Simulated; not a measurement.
# MnSi2, r2SCAN: a self-consistent calculation at fixed positions

Program: an electronic-structure code (development build), plane waves with its own PAW datasets. The cell is a known structure type with other elements put in, at an estimated volume. It was generated, and needn't be a real material.

## Input

Lengths are in Å, energies in eV and positions fractional. Keys for the starting density, mixing and convergence are left out.

```yaml
crystal:
  lattice:
    - [3.457321, 0.0, 0.0]
    - [-1.728661, 2.994133, 0.0]
    - [0.0, 0.0, 3.662192]
  atoms:
    - { symbol: Mn, position: [0.0, 0.0, 0.0] }
    - { symbol: Si, position: [0.3333, 0.6667, 0.5] }
    - { symbol: Si, position: [0.6666, 0.3333, 0.5] }
kpoints:
  mp_grid: { grid: [6, 6, 5], shift: [0.0, 0.0, 0.5] }
magnetization:
  spin_polarized: false
scf:
  occupations: { method: fermi_dirac, width: 0.0495 }
  lower_state_search: "off"
hamiltonian:
  pseudopotentials: { kind: paw }
  xc: r2scan
basis:
  ecutwfc: 500
```

## Result

- Free energy: -5176.9222 eV per cell, -1725.6407 eV per atom (its zero depends on the PAW datasets)
- Energy extrapolated to zero smearing: -5176.8975 eV per cell
- Valence electrons: 23
- k-points at the start of the run: 39
- Spin: not polarised

Electrons near each atom are the smooth valence density's integral over a sphere (radii in Å: Mn 1.40, Si 1.40). The spheres may overlap, only waves up to 11 Å⁻¹ are summed, and the values aren't ionic charges.

| Atom | Electrons |
|---|---|
| Mn 1 | 14.50 |
| Si 2 | 4.62 |
| Si 3 | 4.62 |

Long-wave Fourier components of the smooth valence density, as its integral over the cell times exp(-iG·r), in electrons:

| h k l | d, Å | Re | Im |
|---|---|---|---|
| 0 0 1 | 3.662 | 8.07 | 0.00 |
| 0 1 0 | 2.994 | 9.32 | 0.00 |
| 1 0 0 | 2.994 | 9.32 | 0.00 |
| 1 -1 0 | 2.994 | 9.32 | 0.00 |
| 0 1 1 | 2.318 | 9.03 | 0.00 |
| 0 1 -1 | 2.318 | 9.03 | 0.00 |
| 1 0 1 | 2.318 | 9.03 | 0.00 |
| 1 0 -1 | 2.318 | 9.03 | 0.00 |
| 1 -1 1 | 2.318 | 9.03 | 0.00 |
| 1 -1 -1 | 2.318 | 9.03 | 0.00 |
| 0 0 2 | 1.831 | 6.79 | 0.00 |
| 1 1 0 | 1.729 | 5.98 | 0.00 |
| 1 -2 0 | 1.729 | 5.98 | 0.00 |
| 2 -1 0 | 1.729 | 5.98 | 0.00 |

This state isn't known to be the ground state.
